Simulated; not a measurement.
# As2I6, a composed functional: a self-consistent calculation at fixed positions

Program: an electronic-structure code (development build), plane waves with its own PAW datasets. The cell matches entry 9008097 of the Crystallography Open Database, at 1.007 times its volume per atom.

## Input

Lengths are in Å, energies in eV and positions fractional. Keys for the starting density, mixing and convergence are left out.

```yaml
crystal:
  lattice:
    - [3.612599, 6.257204, 0.0]
    - [-3.612599, 6.257204, 0.0]
    - [0.0, -4.171469, 7.162378]
  atoms:
    - { symbol: As, position: [0.1985, 0.1985, 0.5955] }
    - { symbol: As, position: [0.8015, 0.8015, 0.4045] }
    - { symbol: I, position: [0.4307, 0.067, 0.2466] }
    - { symbol: I, position: [0.7489, 0.4307, 0.2466] }
    - { symbol: I, position: [0.067, 0.7489, 0.2466] }
    - { symbol: I, position: [0.5693, 0.933, 0.7534] }
    - { symbol: I, position: [0.2511, 0.5693, 0.7534] }
    - { symbol: I, position: [0.933, 0.2511, 0.7534] }
kpoints:
  mp_grid: { grid: [3, 3, 3], shift: [0.0, 0.0, 0.5] }
magnetization:
  spin_polarized: false
scf:
  occupations: { method: methfessel_paxton, width: 0.1198 }
  lower_state_search: "off"
hamiltonian:
  pseudopotentials: { kind: paw }
  xc:
    exchange: { pbe: { weight: 1.0, kappa: 0.964, mu: 0.2772 } }
    correlation: { pbe: { weight: 1.0, beta: 0.0602 } }
basis:
  ecutwfc: 420
```

## Result

- Free energy: -55209.7588 eV per cell, -6901.2198 eV per atom (its zero depends on the PAW datasets)
- Energy extrapolated to zero smearing: -55209.7588 eV per cell
- Valence electrons: 132
- k-points at the start of the run: 6
- Spin: not polarised

Electrons near each atom are the smooth valence density's integral over a sphere (radii in Å: As 1.40, I 1.40). The spheres may overlap, only waves up to 11 Å⁻¹ are summed, and the values aren't ionic charges.

| Atom | Electrons |
|---|---|
| As 1 | 13.88 |
| As 2 | 13.88 |
| I 3 | 15.09 |
| I 4 | 15.09 |
| I 5 | 15.09 |
| I 6 | 15.09 |
| I 7 | 15.09 |
| I 8 | 15.09 |

Long-wave Fourier components of the smooth valence density, as its integral over the cell times exp(-iG·r), in electrons:

| h k l | d, Å | Re | Im |
|---|---|---|---|
| 0 0 1 | 7.162 | -20.6 | 0.00 |
| 1 0 0 | 6.008 | 8.32 | 0.00 |
| 1 1 -1 | 6.008 | 8.32 | 0.00 |
| 0 1 0 | 6.008 | 8.32 | 0.00 |
| 1 0 -1 | 5.407 | -25.2 | 0.00 |
| 0 1 -1 | 5.407 | -25.2 | 0.00 |
| 1 1 0 | 5.407 | -25.2 | 0.00 |
| 1 0 1 | 4.076 | 10.6 | 0.00 |
| 0 1 1 | 4.076 | 10.6 | 0.00 |
| 1 1 -2 | 4.076 | 10.6 | 0.00 |
| 2 1 -1 | 3.613 | -12.5 | 0.00 |
| 1 -1 0 | 3.613 | -12.5 | 0.00 |
| 1 2 -1 | 3.613 | -12.5 | 0.00 |
| 0 0 2 | 3.581 | -61.2 | 0.00 |

This state isn't known to be the ground state.
